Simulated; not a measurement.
# YB2Ru3, PBE: a self-consistent calculation at fixed positions

Program: an electronic-structure code (development build), plane waves with its own PAW datasets. The cell is strained, with displaced atoms. It was generated, and needn't be a real material.

## Input

Lengths are in Å, energies in eV and positions fractional. Keys for the starting density, mixing and convergence are left out.

```yaml
crystal:
  lattice:
    - [5.589356, 0.00715, -0.001783]
    - [-2.788486, 4.839755, -0.003686]
    - [-0.000985, -0.00292, 3.092263]
  atoms:
    - { symbol: "Y", position: [0.004192, 0.993329, 0.008879] }
    - { symbol: B, position: [0.3415, 0.681194, 0.99856] }
    - { symbol: B, position: [0.675087, 0.345949, 0.012131] }
    - { symbol: Ru, position: [0.505161, 0.006269, 0.509349] }
    - { symbol: Ru, position: [0.492952, 0.497843, 0.497514] }
    - { symbol: Ru, position: [0.004233, 0.498719, 0.503788] }
kpoints:
  mp_grid: { grid: [4, 4, 6], shift: [0.0, 0.5, 0.0] }
magnetization:
  spin_polarized: false
scf:
  occupations: { method: fermi_dirac }
  lower_state_search: "off"
hamiltonian:
  pseudopotentials: { kind: paw }
  xc: pbe
basis:
  ecutwfc: 420
```

## Result

- Free energy: -21799.2758 eV per cell, -3633.2126 eV per atom (its zero depends on the PAW datasets)
- Energy extrapolated to zero smearing: -21799.2130 eV per cell
- Valence electrons: 65
- k-points at the start of the run: 48
- Spin: not polarised

Electrons near each atom are the smooth valence density's integral over a sphere (radii in Å: Y 1.40, B 1.15, Ru 1.40). The spheres may overlap, only waves up to 11 Å⁻¹ are summed, and the values aren't ionic charges.

| Atom | Electrons |
|---|---|
| Y 1 | 8.89 |
| B 2 | 3.01 |
| B 3 | 2.99 |
| Ru 4 | 15.36 |
| Ru 5 | 15.35 |
| Ru 6 | 15.35 |

Long-wave Fourier components of the smooth valence density, as the integral over the cell of the density times exp(-iG·r), in electrons:

| h k l | d, Å | Re | Im |
|---|---|---|---|
| 1 0 0 | 4.847 | -7.31 | -0.60 |
| 0 1 0 | 4.843 | -7.31 | -0.27 |
| 1 -1 0 | 4.836 | -7.36 | 0.14 |
| 0 0 1 | 3.092 | -21.4 | 0.26 |
| 1 1 0 | 2.799 | -1.98 | 1.07 |
| 2 -1 0 | 2.795 | -1.96 | -0.86 |
| 1 -2 0 | 2.793 | -2.02 | -1.19 |
| 1 0 -1 | 2.609 | 11.6 | 0.64 |
| 0 1 -1 | 2.609 | 11.8 | 0.56 |
| 1 -1 1 | 2.606 | 11.5 | -1.85 |
| 1 0 1 | 2.605 | 11.7 | -0.11 |
| 1 -1 -1 | 2.605 | 11.7 | 0.22 |
| 0 1 1 | 2.604 | 11.6 | 1.01 |
| 2 0 0 | 2.423 | 25.8 | -0.33 |

This state isn't known to be the ground state.
